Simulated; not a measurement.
# BiKCl6Cs2, r2SCAN: a self-consistent calculation at fixed positions

Program: an electronic-structure code (development build), plane waves with its own PAW datasets. The cell is a known structure type with other elements put in, then strained and with its atoms displaced. It was generated, and needn't be a real material.

## Input

Lengths are in Å, energies in eV and positions fractional. Keys for the starting density, mixing and convergence are left out.

```yaml
crystal:
  lattice:
    - [-0.094361, 4.926387, 5.173669]
    - [5.489611, -0.112636, 5.191944]
    - [5.524434, 4.979484, -0.147458]
  atoms:
    - { symbol: Bi, position: [0.002223, 0.995577, 0.00102] }
    - { symbol: K, position: [0.502355, 0.499532, 0.505309] }
    - { symbol: Cl, position: [0.764188, 0.243895, 0.231705] }
    - { symbol: Cl, position: [0.242057, 0.760979, 0.225427] }
    - { symbol: Cl, position: [0.243164, 0.766329, 0.758648] }
    - { symbol: Cl, position: [0.772984, 0.224338, 0.767557] }
    - { symbol: Cl, position: [0.231504, 0.244345, 0.758032] }
    - { symbol: Cl, position: [0.759574, 0.759546, 0.240199] }
    - { symbol: Cs, position: [0.259194, 0.254192, 0.241082] }
    - { symbol: Cs, position: [0.749786, 0.757474, 0.75329] }
kpoints:
  mp_grid: { grid: [3, 3, 3], shift: [0.0, 0.5, 0.5] }
magnetization:
  spin_polarized: false
scf:
  occupations: { method: fermi_dirac }
  lower_state_search: "off"
hamiltonian:
  pseudopotentials: { kind: paw }
  xc: r2scan
basis:
  ecutwfc: 500
```

## Result

- Free energy: -31842.6582 eV per cell, -3184.2658 eV per atom (its zero depends on the PAW datasets)
- Energy extrapolated to zero smearing: -31842.6582 eV per cell
- Valence electrons: 84
- k-points at the start of the run: 14
- Spin: not polarised

Electrons near each atom are the smooth valence density's integral over a sphere (radii in Å: Bi 1.40, K 1.40, Cl 1.28, Cs 1.40). The spheres may overlap, only waves up to 11 Å⁻¹ are summed, and the values aren't ionic charges.

| Atom | Electrons |
|---|---|
| Bi 1 | 13.01 |
| K 2 | 8.00 |
| Cl 3 | 6.26 |
| Cl 4 | 6.41 |
| Cl 5 | 6.27 |
| Cl 6 | 6.42 |
| Cl 7 | 6.31 |
| Cl 8 | 6.32 |
| Cs 9 | 6.68 |
| Cs 10 | 6.68 |

Long-wave Fourier components of the smooth valence density, as its integral over the cell times exp(-iG·r), in electrons:

| h k l | d, Å | Re | Im |
|---|---|---|---|
| 0 0 1 | 6.164 | 8.62 | 0.24 |
| 0 1 0 | 6.117 | 7.73 | 0.33 |
| 1 0 0 | 6.071 | 7.40 | -0.09 |
| 1 1 1 | 5.935 | 7.86 | 0.44 |
| 0 1 1 | 5.553 | 18.5 | 1.01 |
| 1 1 0 | 5.253 | 18.2 | 0.03 |
| 1 0 1 | 5.007 | 18.2 | 0.28 |
| 1 0 -1 | 3.863 | 15.5 | -0.73 |
| 1 2 1 | 3.771 | 15.1 | 0.41 |
| 1 -1 0 | 3.741 | 15.2 | 0.70 |
| 1 1 2 | 3.697 | 15.1 | -0.90 |
| 0 1 -1 | 3.685 | 15.0 | -0.53 |
| 2 1 1 | 3.567 | 14.5 | -1.64 |
| 1 -1 -1 | 3.320 | 3.33 | -0.40 |

This state isn't known to be the ground state.
